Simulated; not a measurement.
# Ba4Cu2W2P11, a composed functional: a self-consistent calculation at fixed positions

Program: an electronic-structure code (development build), plane waves with its own PAW datasets. The cell is a crystal's, with a point defect. It was generated, and needn't be a real material.

## Input

Lengths are in Å, energies in eV and positions fractional. Keys for the starting density, mixing and convergence are left out.

```yaml
crystal:
  lattice:
    - [-3.112677, 9.433143, 4.831012]
    - [6.234674, 0.00208, 0.001984]
    - [3.116838, 3.168715, -4.875366]
  atoms:
    - { symbol: Ba, position: [0.380522, 0.256962, 0.872122] }
    - { symbol: Ba, position: [0.875951, 0.239654, 0.38143] }
    - { symbol: Ba, position: [0.125763, 0.755234, 0.614565] }
    - { symbol: Ba, position: [0.623444, 0.757933, 0.114681] }
    - { symbol: Cu, position: [0.996303, 0.992451, 0.01498] }
    - { symbol: Cu, position: [0.497638, 0.000523, 0.510181] }
    - { symbol: W, position: [0.252905, 0.496458, 0.256458] }
    - { symbol: W, position: [0.752864, 0.503055, 0.759224] }
    - { symbol: P, position: [0.116431, 0.277448, 0.119867] }
    - { symbol: P, position: [0.621757, 0.267264, 0.620581] }
    - { symbol: P, position: [0.135543, 0.766003, 0.133892] }
    - { symbol: P, position: [0.631679, 0.746439, 0.646431] }
    - { symbol: P, position: [0.878238, 0.722075, 0.889176] }
    - { symbol: P, position: [0.365131, 0.234012, 0.368309] }
    - { symbol: P, position: [0.871553, 0.233709, 0.867459] }
    - { symbol: P, position: [0.137335, 0.27982, 0.58058] }
    - { symbol: P, position: [0.642709, 0.286968, 0.076554] }
    - { symbol: P, position: [0.361461, 0.716736, 0.912809] }
    - { symbol: P, position: [0.864583, 0.719719, 0.423365] }
kpoints:
  mp_grid: { grid: [2, 4, 3], shift: [0.0, 0.5, 0.5] }
magnetization:
  spin_polarized: false
scf:
  occupations: { method: fermi_dirac }
  lower_state_search: "off"
hamiltonian:
  pseudopotentials: { kind: paw }
  xc: { exchange: r2scan, correlation: pbesol }
basis:
  ecutwfc: 500
```

## Result

- Free energy: -66366.1161 eV per cell, -3492.9535 eV per atom (its zero depends on the PAW datasets)
- Energy extrapolated to zero smearing: -66365.9497 eV per cell
- Valence electrons: 161
- k-points at the start of the run: 12
- Spin: not polarised

Electrons near each atom are the smooth valence density's integral over a sphere (radii in Å: Ba 1.40, Cu 1.40, W 1.40, P 1.39). The spheres may overlap, only waves up to 11 Å⁻¹ are summed, and the values aren't ionic charges.

| Atom | Electrons |
|---|---|
| Ba 1 | 7.42 |
| Ba 2 | 7.44 |
| Ba 3 | 7.44 |
| Ba 4 | 7.43 |
| Cu 5 | 19.05 |
| Cu 6 | 18.78 |
| W 7 | 13.42 |
| W 8 | 13.87 |
| P 9 | 4.83 |
| P 10 | 4.77 |
| P 11 | 4.78 |
| P 12 | 4.90 |
| P 13 | 4.97 |
| P 14 | 4.93 |
| P 15 | 4.80 |
| P 16 | 4.87 |
| P 17 | 4.99 |
| P 18 | 4.80 |
| P 19 | 4.81 |

Long-wave Fourier components of the smooth valence density, as its integral over the cell times exp(-iG·r), in electrons:

| h k l | d, Å | Re | Im |
|---|---|---|---|
| 1 0 0 | 10.544 | 3.41 | 3.40 |
| 0 0 1 | 5.784 | 2.93 | 2.76 |
| 0 1 1 | 5.376 | -3.99 | 2.36 |
| 1 -1 0 | 5.375 | 2.86 | -3.26 |
| 1 0 1 | 5.306 | 7.06 | -4.22 |
| 2 0 0 | 5.272 | 9.59 | -1.48 |
| 0 1 0 | 5.251 | 9.27 | -2.87 |
| 1 -1 -1 | 5.248 | 9.68 | 5.57 |
| 1 0 -1 | 4.865 | 41.0 | 5.73 |
| 1 1 1 | 4.433 | 46.1 | -2.50 |
| 2 -1 0 | 4.430 | 39.7 | 0.87 |
| 1 1 0 | 4.229 | -2.08 | 2.85 |
| 2 -1 -1 | 4.225 | 2.57 | -2.52 |
| 2 0 1 | 4.112 | -1.87 | 1.90 |

This state isn't known to be the ground state.
